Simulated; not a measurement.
# Se3Cs4Cl12, PBE: a self-consistent calculation at fixed positions

Program: an electronic-structure code (development build), plane waves with its own PAW datasets. The cell is a crystal's, with a point defect. It was generated, and needn't be a real material.

## Input

Lengths are in Å, energies in eV and positions fractional. Keys for the starting density, mixing and convergence are left out.

```yaml
crystal:
  lattice:
    - [-5.269351, 10.587637, 5.282921]
    - [5.091383, -0.034701, 5.174355]
    - [5.083886, 5.214688, -0.027204]
  atoms:
    - { symbol: Se, position: [0.031975, 0.987528, 0.997477] }
    - { symbol: Se, position: [0.496263, 0.469864, 0.035858] }
    - { symbol: Cs, position: [0.145898, 0.39115, 0.279374] }
    - { symbol: Cs, position: [0.623649, 0.900053, 0.219262] }
    - { symbol: Cs, position: [0.374719, 0.140184, 0.72256] }
    - { symbol: Cs, position: [0.871611, 0.62993, 0.730097] }
    - { symbol: Cl, position: [0.366972, 0.650318, 0.210046] }
    - { symbol: Cl, position: [0.899824, 0.116629, 0.232227] }
    - { symbol: Cl, position: [0.133134, 0.886941, 0.25217] }
    - { symbol: Cl, position: [0.633999, 0.419448, 0.204438] }
    - { symbol: Cl, position: [0.142592, 0.837048, 0.793471] }
    - { symbol: Cl, position: [0.616127, 0.395566, 0.757985] }
    - { symbol: Cl, position: [0.396751, 0.647324, 0.728518] }
    - { symbol: Cl, position: [0.90411, 0.139143, 0.754029] }
    - { symbol: Cl, position: [0.12942, 0.353168, 0.813534] }
    - { symbol: Cl, position: [0.627643, 0.868375, 0.746795] }
    - { symbol: Cl, position: [0.363407, 0.105597, 0.266123] }
    - { symbol: Cl, position: [0.877476, 0.629928, 0.230012] }
    - { symbol: Se, position: [0.737753, 0.245082, 0.530702] }
kpoints:
  mp_grid: { grid: [2, 3, 3], shift: [0.5, 0.5, 0.5] }
magnetization:
  spin_polarized: false
scf:
  occupations: { method: gaussian, width: 0.0171 }
  lower_state_search: "off"
hamiltonian:
  pseudopotentials: { kind: paw }
  xc: pbe
basis:
  ecutwfc: 420
```

## Result

- Free energy: -52061.8124 eV per cell, -2740.0954 eV per atom (its zero depends on the PAW datasets)
- Energy extrapolated to zero smearing: -52061.8120 eV per cell
- Valence electrons: 168
- k-points at the start of the run: 9
- Spin: not polarised

Electrons near each atom are the smooth valence density's integral over a sphere (radii in Å: Se 1.40, Cs 1.40, Cl 1.28). The spheres may overlap, only waves up to 11 Å⁻¹ are summed, and the values aren't ionic charges.

| Atom | Electrons |
|---|---|
| Se 1 | 14.66 |
| Se 2 | 14.67 |
| Cs 3 | 6.70 |
| Cs 4 | 6.69 |
| Cs 5 | 6.69 |
| Cs 6 | 6.69 |
| Cl 7 | 6.15 |
| Cl 8 | 6.14 |
| Cl 9 | 6.15 |
| Cl 10 | 6.17 |
| Cl 11 | 6.15 |
| Cl 12 | 6.18 |
| Cl 13 | 6.13 |
| Cl 14 | 6.13 |
| Cl 15 | 6.13 |
| Cl 16 | 6.13 |
| Cl 17 | 6.12 |
| Cl 18 | 6.12 |
| Se 19 | 14.63 |

Long-wave Fourier components of the smooth valence density, as its integral over the cell times exp(-iG·r), in electrons:

| h k l | d, Å | Re | Im |
|---|---|---|---|
| 1 0 0 | 12.173 | -1.77 | 8.81 |
| 1 0 1 | 6.295 | -2.20 | -14.5 |
| 0 1 0 | 6.260 | 0.45 | -12.6 |
| 0 1 1 | 6.157 | 1.79 | 14.5 |
| 2 0 0 | 6.087 | 13.0 | -7.15 |
| 1 -1 0 | 6.002 | 15.5 | -6.38 |
| 0 0 1 | 5.991 | 19.2 | -0.37 |
| 1 1 1 | 5.948 | 19.0 | -0.96 |
| 2 0 1 | 5.262 | 37.8 | -9.40 |
| 1 1 0 | 5.215 | 38.4 | -2.51 |
| 1 -1 -1 | 5.131 | 38.5 | 0.60 |
| 2 -1 0 | 4.795 | 1.82 | -13.3 |
| 2 1 1 | 4.787 | 0.46 | -19.6 |
| 1 0 -1 | 4.769 | 6.16 | -16.0 |

This state isn't known to be the ground state.
